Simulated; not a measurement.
# O8Ti2Pd2, PBE +U: a self-consistent calculation at fixed positions

Program: an electronic-structure code (development build), plane waves with its own PAW datasets. The cell is a known structure type with other elements put in, at an estimated volume. It was generated, and needn't be a real material.

## Input

Lengths are in Å, energies in eV and positions fractional. Keys for the starting density, mixing and convergence are left out.

```yaml
crystal:
  lattice:
    - [4.69916253, 2.86379317, 0.0]
    - [4.69916253, -2.86379317, 0.0]
    - [0.16101717, 0.0, -4.63398517]
  atoms:
    - { symbol: O, position: [0.1249, 0.1249, 0.218] }
    - { symbol: O, position: [0.8751, 0.8751, 0.782] }
    - { symbol: Ti, position: [0.253, 0.253, 0.495] }
    - { symbol: Ti, position: [0.747, 0.747, 0.505] }
    - { symbol: O, position: [0.3786, 0.918, 0.7067] }
    - { symbol: O, position: [0.082, 0.6214, 0.2933] }
    - { symbol: O, position: [0.6214, 0.082, 0.2933] }
    - { symbol: O, position: [0.918, 0.3786, 0.7067] }
    - { symbol: O, position: [0.4104, 0.4104, 0.755] }
    - { symbol: O, position: [0.5896, 0.5896, 0.245] }
    - { symbol: Pd, position: [0.7737, 0.2263, 0.0] }
    - { symbol: Pd, position: [0.2263, 0.7737, 0.0] }
kpoints:
  mp_grid: { grid: [4, 4, 4], shift: [0.0, 0.0, 0.0] }
magnetization:
  spin_polarized: true
scf:
  occupations: { method: fermi_dirac }
hamiltonian:
  pseudopotentials: { kind: paw }
  xc: pbe
  hubbard: { projectors: atomic, sites: [{ species: Ti, l: d, u_eff: 5.99 }] }
basis:
  ecutwfc: 420
```

## Result

- Free energy: -23468.3814 eV per cell, -1955.6985 eV per atom (its zero depends on the PAW datasets)
- Energy extrapolated to zero smearing: -23468.3319 eV per cell
- Valence electrons: 108
- k-points at the start of the run: 24
- Spin: collinear, with every site's spin moment under 0.01 μB

Electrons near each atom are the smooth valence density's integral over a sphere (radii in Å: O 0.95, Ti 1.40, Pd 1.40). The spheres may overlap, only waves up to 11 Å⁻¹ are summed, and the values aren't ionic charges.

| Atom | Electrons |
|---|---|
| O 1 | 5.72 |
| O 2 | 5.72 |
| Ti 3 | 12.31 |
| Ti 4 | 12.31 |
| O 5 | 5.79 |
| O 6 | 5.79 |
| O 7 | 5.79 |
| O 8 | 5.79 |
| O 9 | 5.59 |
| O 10 | 5.59 |
| Pd 11 | 17.83 |
| Pd 12 | 17.83 |

Long-wave Fourier components of the smooth valence density, as its integral over the cell times exp(-iG·r), in electrons:

| h k l | d, Å | Re | Im |
|---|---|---|---|
| 0 1 0 | 4.890 | 4.15 | 0.00 |
| 1 0 0 | 4.890 | 4.15 | 0.00 |
| 1 1 0 | 4.696 | 9.06 | 0.00 |
| 0 0 1 | 4.634 | 7.31 | 0.00 |
| 0 1 1 | 3.394 | 4.53 | 0.00 |
| 1 0 1 | 3.394 | 4.53 | 0.00 |
| 1 1 1 | 3.357 | 41.2 | 0.00 |
| 0 1 -1 | 3.334 | 4.78 | 0.00 |
| 1 0 -1 | 3.334 | 4.78 | 0.00 |
| 1 1 -1 | 3.243 | 40.7 | 0.00 |
| 1 -1 0 | 2.864 | -6.73 | 0.00 |
| 1 2 0 | 2.747 | -3.04 | 0.00 |
| 2 1 0 | 2.747 | -3.04 | 0.00 |
| 0 2 0 | 2.445 | -22.5 | 0.00 |

This state isn't known to be the ground state.
